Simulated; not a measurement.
# SrSnHSi, r2SCAN: a self-consistent calculation at fixed positions

Program: an electronic-structure code (development build), plane waves with its own PAW datasets. The cell is a known structure type with other elements put in, then strained and with its atoms displaced. It was generated, and needn't be a real material.

## Input

Lengths are in Å, energies in eV and positions fractional. Keys for the starting density, mixing and convergence are left out.

```yaml
crystal:
  lattice:
    - [2.131879, 3.718437, 0.008736]
    - [-2.087848, 3.693016, 0.015256]
    - [-0.007788, 0.016545, 5.082924]
  atoms:
    - { symbol: Sr, position: [0.985195, 0.014943, 0.012405] }
    - { symbol: Sn, position: [0.657723, 0.653773, 0.544162] }
    - { symbol: H, position: [0.668381, 0.668653, 0.903343] }
    - { symbol: Si, position: [0.336535, 0.327781, 0.462921] }
kpoints:
  mp_grid: { grid: [5, 5, 4], shift: [0.0, 0.5, 0.0] }
magnetization:
  spin_polarized: false
scf:
  occupations: { method: fermi_dirac, width: 0.0121 }
  lower_state_search: "off"
hamiltonian:
  pseudopotentials: { kind: paw }
  xc: r2scan
basis:
  ecutwfc: 500
```

## Result

- Free energy: -10249.0466 eV per cell, -2562.2616 eV per atom (its zero depends on the PAW datasets)
- Energy extrapolated to zero smearing: -10249.0465 eV per cell
- Valence electrons: 29
- k-points at the start of the run: 51
- Spin: not polarised

Electrons near each atom are the smooth valence density's integral over a sphere (radii in Å: Sr 1.40, Sn 1.40, H 0.66, Si 1.40). The spheres may overlap, only waves up to 11 Å⁻¹ are summed, and the values aren't ionic charges.

| Atom | Electrons |
|---|---|
| Sr 1 | 8.05 |
| Sn 2 | 12.60 |
| H 3 | 0.69 |
| Si 4 | 3.51 |

Long-wave Fourier components of the smooth valence density, as its integral over the cell times exp(-iG·r), in electrons:

| h k l | d, Å | Re | Im |
|---|---|---|---|
| 0 0 1 | 5.083 | -5.49 | 2.38 |
| 1 1 0 | 3.705 | 0.77 | -8.00 |
| 1 0 0 | 3.686 | -0.89 | 7.67 |
| 0 1 0 | 3.648 | -1.05 | 6.38 |
| 1 1 1 | 3.004 | 10.4 | 4.60 |
| 1 1 -1 | 2.985 | 5.08 | 7.08 |
| 1 0 1 | 2.985 | 6.66 | -6.30 |
| 1 0 -1 | 2.983 | 11.4 | -3.09 |
| 0 1 1 | 2.972 | 6.72 | -7.05 |
| 0 1 -1 | 2.955 | 11.5 | -3.73 |
| 0 0 2 | 2.541 | 10.2 | -3.48 |
| 2 1 0 | 2.143 | 9.06 | 1.33 |
| 1 2 0 | 2.121 | 8.77 | 0.94 |
| 1 -1 0 | 2.110 | 8.77 | 0.35 |

This state isn't known to be the ground state.
